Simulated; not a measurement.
# MnCl2, a composed functional: a self-consistent calculation at fixed positions

Program: an electronic-structure code (development build), plane waves with its own PAW datasets. The cell matches entry 9009130 of the Crystallography Open Database, at 1.005 times its volume per atom.

## Input

Lengths are in Å, energies in eV and positions fractional. Keys for the starting density, mixing and convergence are left out.

```yaml
crystal:
  lattice:
    - [3.692104, 0.0, 0.0]
    - [-1.846052, 3.197456, 0.0]
    - [0.0, -2.131634, 5.832974]
  atoms:
    - { symbol: Mn, position: [0.0, 0.0, 0.0], spin: 4.5 }
    - { symbol: Cl, position: [0.25, 0.5, 0.75] }
    - { symbol: Cl, position: [0.75, 0.5, 0.25] }
kpoints:
  mp_grid: { grid: [3, 4, 2], shift: [0, 0, 0] }
magnetization:
  spin_polarized: true
scf:
  occupations: { method: fermi_dirac }
hamiltonian:
  pseudopotentials: { kind: paw }
  xc:
    exchange: pbe
    correlation: pbe
    exx: [{ coeff: 0.325, omega: 0.974 }, { coeff: 0.03 }]
basis:
  ecutwfc: 420
```

## Result

The hybrid ran on the mesh above. Its free energy and density were then corrected to a 6×6×3 mesh, by adding the change that a PBE run showed between the two meshes.

- Free energy: -6062.6094 eV per cell, -2020.8698 eV per atom (its zero depends on the PAW datasets)
- Valence electrons: 29
- Spin: collinear
- Total spin moment of the cell: about 5.0 μB

Electrons near each atom are the smooth valence density's integral over a sphere (radii in Å: Mn 1.40, Cl 1.28). The spheres may overlap, only waves up to 11 Å⁻¹ are summed, and the values aren't ionic charges. The spin moments are the program's own, from other spheres that don't overlap.

| Atom | Electrons | Spin moment, μB |
|---|---|---|
| Mn 1 | 13.78 | 4.53 |
| Cl 2 | 6.25 | 0.08 |
| Cl 3 | 6.25 | 0.08 |

Long-wave Fourier components of the smooth valence density, as its integral over the cell times exp(-iG·r), in electrons:

| h k l | d, Å | Re | Im |
|---|---|---|---|
| 0 0 1 | 5.833 | 13.2 | 0.00 |
| 0 1 -1 | 3.145 | 10.5 | 0.00 |
| 1 0 0 | 3.145 | 10.5 | 0.00 |
| 1 -1 0 | 3.145 | 10.5 | 0.00 |
| 0 1 0 | 3.003 | 3.25 | 0.00 |
| 1 0 -1 | 3.003 | 3.25 | 0.00 |
| 1 -1 1 | 3.003 | 3.25 | 0.00 |
| 0 0 2 | 2.917 | 3.43 | 0.00 |
| 0 1 -2 | 2.581 | 14.9 | 0.00 |
| 1 0 1 | 2.581 | 14.8 | 0.00 |
| 1 -1 -1 | 2.581 | 14.8 | 0.00 |
| 0 1 1 | 2.361 | 8.69 | 0.00 |
| 1 0 -2 | 2.361 | 8.69 | 0.00 |
| 1 -1 2 | 2.361 | 8.69 | 0.00 |

This state isn't known to be the ground state.
